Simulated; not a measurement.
# Os2B4, a composed functional: a self-consistent calculation at fixed positions

Program: an electronic-structure code (development build), plane waves with its own PAW datasets. The cell is a known structure type with other elements put in, then strained and with its atoms displaced. It was generated, and needn't be a real material.

## Input

Lengths are in Å, energies in eV and positions fractional. Keys for the starting density, mixing and convergence are left out.

```yaml
crystal:
  lattice:
    - [1.387107, 2.490165, 0.031118]
    - [-1.403515, 2.499638, 0.032937]
    - [-0.004691, 0.095364, 7.260819]
  atoms:
    - { symbol: Os, position: [0.328084, 0.338587, 0.238507] }
    - { symbol: Os, position: [0.673935, 0.6295, 0.769616] }
    - { symbol: B, position: [0.352972, 0.293751, 0.555137] }
    - { symbol: B, position: [0.7183, 0.692999, 0.057884] }
    - { symbol: B, position: [0.349856, 0.362439, 0.951217] }
    - { symbol: B, position: [0.615783, 0.669618, 0.455209] }
kpoints:
  mp_grid: { grid: [7, 7, 3], shift: [0.0, 0.5, 0.5] }
magnetization:
  spin_polarized: false
scf:
  occupations: { method: fermi_dirac }
  lower_state_search: "off"
hamiltonian:
  pseudopotentials: { kind: paw }
  xc: { exchange: { rpbe: 0.84, slater: 0.16 }, correlation: lda }
basis:
  ecutwfc: 420
```

## Result

- Free energy: -23489.5671 eV per cell, -3914.9279 eV per atom (its zero depends on the PAW datasets)
- Energy extrapolated to zero smearing: -23489.5335 eV per cell
- Valence electrons: 44
- k-points at the start of the run: 74
- Spin: not polarised

Electrons near each atom are the smooth valence density's integral over a sphere (radii in Å: Os 1.40, B 1.15). The spheres may overlap, only waves up to 11 Å⁻¹ are summed, and the values aren't ionic charges.

| Atom | Electrons |
|---|---|
| Os 1 | 15.72 |
| Os 2 | 15.71 |
| B 3 | 3.48 |
| B 4 | 3.94 |
| B 5 | 3.96 |
| B 6 | 3.47 |

Long-wave Fourier components of the smooth valence density, as the integral over the cell of the density times exp(-iG·r), in electrons:

| h k l | d, Å | Re | Im |
|---|---|---|---|
| 0 0 1 | 7.259 | 2.78 | -0.05 |
| 0 0 2 | 3.630 | -15.3 | 0.72 |
| 1 1 0 | 2.494 | -8.08 | -0.27 |
| 0 1 0 | 2.442 | -10.4 | -0.78 |
| 1 0 0 | 2.429 | -8.69 | 0.08 |
| 0 0 3 | 2.420 | -4.27 | 0.35 |
| 1 1 1 | 2.378 | 10.6 | 1.52 |
| 1 1 -1 | 2.340 | -11.9 | -1.04 |
| 0 1 1 | 2.325 | -10.4 | -0.69 |
| 1 0 1 | 2.311 | -10.7 | 0.51 |
| 0 1 -1 | 2.305 | 8.17 | 1.41 |
| 1 0 -1 | 2.295 | 10.4 | 0.54 |
| 1 1 2 | 2.081 | 5.55 | 0.94 |
| 0 1 2 | 2.039 | 3.86 | 0.11 |

This state isn't known to be the ground state.
